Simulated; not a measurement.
# U2Ru6, r2SCAN +U: a self-consistent calculation at fixed positions

Program: an electronic-structure code (development build), plane waves with its own PAW datasets. The cell matches entry 1527902 of the Crystallography Open Database, at 1.000 times its volume per atom.

## Input

Lengths are in Å, energies in eV and positions fractional. Keys for the starting density, mixing and convergence are left out.

```yaml
crystal:
  lattice:
    - [3.97685377, 3.97685377, 0.0]
    - [3.97685377, -3.97685377, 0.0]
    - [0.0, 0.0, 3.97685377]
  atoms:
    - { symbol: U, position: [0.0, 0.0, 0.0] }
    - { symbol: U, position: [0.5, 0.5, 0.0] }
    - { symbol: Ru, position: [0.25, 0.75, 0.5] }
    - { symbol: Ru, position: [0.75, 0.25, 0.5] }
    - { symbol: Ru, position: [0.25, 0.25, 0.5] }
    - { symbol: Ru, position: [0.75, 0.75, 0.5] }
    - { symbol: Ru, position: [0.0, 0.5, 0.0] }
    - { symbol: Ru, position: [0.5, 0.0, 0.0] }
kpoints:
  mp_grid: { grid: [3, 3, 5], shift: [0.5, 0.5, 0.0] }
magnetization:
  spin_polarized: true
scf:
  occupations: { method: fermi_dirac }
hamiltonian:
  pseudopotentials: { kind: paw }
  xc: r2scan
  hubbard:
    projectors: all-electron-ortho-atomic
    sites: [{ species: U, l: f, u: 4.32, j: 0.47 }]
basis:
  ecutwfc: 500
```

## Result

- Free energy: -63539.0762 eV per cell, -7942.3845 eV per atom (its zero depends on the PAW datasets)
- Energy extrapolated to zero smearing: -63538.9583 eV per cell
- Valence electrons: 124
- k-points at the start of the run: 9
- Spin: collinear
- Total spin moment of the cell: about 0.7 μB

Electrons near each atom are the smooth valence density's integral over a sphere (radii in Å: U 1.40, Ru 1.40). The spheres may overlap, only waves up to 11 Å⁻¹ are summed, and the values aren't ionic charges. The spin moments are the program's own, from other spheres that don't overlap.

| Atom | Electrons | Spin moment, μB |
|---|---|---|
| U 1 | 11.34 | 2.00 |
| U 2 | 11.34 | 2.00 |
| Ru 3 | 15.41 | -0.64 |
| Ru 4 | 15.41 | -0.64 |
| Ru 5 | 15.41 | -0.64 |
| Ru 6 | 15.41 | -0.64 |
| Ru 7 | 15.42 | -0.67 |
| Ru 8 | 15.42 | -0.67 |

Long-wave Fourier components of the smooth valence density, as the integral over the cell of the density times exp(-iG·r), in electrons:

| h k l | d, Å | Re | Im |
|---|---|---|---|
| 0 0 1 | 3.977 | -7.68 | 0.00 |
| 1 1 0 | 3.977 | -7.74 | 0.00 |
| 1 -1 0 | 3.977 | -7.74 | 0.00 |
| 0 2 0 | 2.812 | -8.45 | 0.00 |
| 1 1 1 | 2.812 | -8.43 | 0.00 |
| 1 1 -1 | 2.812 | -8.43 | 0.00 |
| 1 -1 1 | 2.812 | -8.43 | 0.00 |
| 1 -1 -1 | 2.812 | -8.43 | 0.00 |
| 2 0 0 | 2.812 | -8.45 | 0.00 |
| 0 2 1 | 2.296 | 48.8 | 0.00 |
| 0 2 -1 | 2.296 | 48.8 | 0.00 |
| 2 0 1 | 2.296 | 48.8 | 0.00 |
| 2 0 -1 | 2.296 | 48.8 | 0.00 |
| 0 0 2 | 1.988 | 37.9 | 0.00 |

This state isn't known to be the ground state. An open f shell has many self-consistent states, and a run often ends in a higher one.
